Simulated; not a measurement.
# Ba2Te2S2F2, Hartree-Fock: a self-consistent calculation at fixed positions

Program: an electronic-structure code (development build), plane waves with its own PAW datasets. The cell is a known structure type with other elements put in, at an estimated volume. It was generated, and needn't be a real material.

## Input

Lengths are in Å, energies in eV and positions fractional. Keys for the starting density, mixing and convergence are left out.

```yaml
crystal:
  lattice:
    - [4.249855, 0.0, 0.0]
    - [2.124927, -6.894174, 0.0]
    - [0.0, 0.0, -6.562126]
  atoms:
    - { symbol: Ba, position: [0.39205, 0.2159, 0.75] }
    - { symbol: Ba, position: [0.60795, 0.7841, 0.25] }
    - { symbol: Te, position: [0.09778, 0.80444, 0.75] }
    - { symbol: Te, position: [0.90222, 0.19556, 0.25] }
    - { symbol: S, position: [0.69394, 0.61212, 0.75] }
    - { symbol: S, position: [0.30606, 0.38788, 0.25] }
    - { symbol: F, position: [0.0, 0.0, 0.0] }
    - { symbol: F, position: [0.0, 0.0, 0.5] }
kpoints:
  mp_grid: { grid: [3, 2, 2], shift: [0, 0, 0] }
magnetization:
  spin_polarized: false
scf:
  occupations: { method: fermi_dirac, width: 0.0182 }
hamiltonian:
  pseudopotentials: { kind: paw }
  xc: hf
total_charge: 2
basis:
  ecutwfc: 420
```

## Result

The hybrid ran on the mesh above. Its free energy and density were then corrected to a 5×3×3 mesh, by adding the change that a PBE run showed between the two meshes.

- Free energy: -28993.2830 eV per cell, -3624.1604 eV per atom (its zero depends on the PAW datasets)
- Valence electrons: 76
- k-points at the start of the run: 8
- Spin: not polarised

Electrons near each atom are the smooth valence density's integral over a sphere (radii in Å: Ba 1.40, Te 1.40, S 1.32, F 0.96). The spheres may overlap, only waves up to 11 Å⁻¹ are summed, and the values aren't ionic charges.

| Atom | Electrons |
|---|---|
| Ba 1 | 7.19 |
| Ba 2 | 7.19 |
| Te 3 | 14.02 |
| Te 4 | 14.02 |
| S 5 | 5.23 |
| S 6 | 5.23 |
| F 7 | 6.90 |
| F 8 | 6.90 |

Long-wave Fourier components of the smooth valence density, as its integral over the cell times exp(-iG·r), in electrons:

| h k l | d, Å | Re | Im |
|---|---|---|---|
| 0 1 0 | 6.894 | 18.1 | 0.00 |
| 0 1 1 | 4.753 | -17.4 | 0.00 |
| 0 1 -1 | 4.753 | 17.4 | 0.00 |
| 1 0 0 | 4.061 | 20.6 | 0.00 |
| 1 1 0 | 4.061 | 20.6 | 0.00 |
| 1 0 1 | 3.453 | 11.2 | 0.00 |
| 1 0 -1 | 3.453 | -11.2 | 0.00 |
| 1 1 1 | 3.453 | -11.3 | 0.00 |
| 1 1 -1 | 3.453 | 11.3 | 0.00 |
| 0 2 0 | 3.447 | -11.0 | 0.00 |
| 0 0 2 | 3.281 | -21.7 | 0.00 |
| 1 2 0 | 3.120 | 14.2 | 0.00 |
| 1 -1 0 | 3.120 | 14.2 | 0.00 |
| 0 2 1 | 3.052 | -3.61 | 0.00 |

This state isn't known to be the ground state.
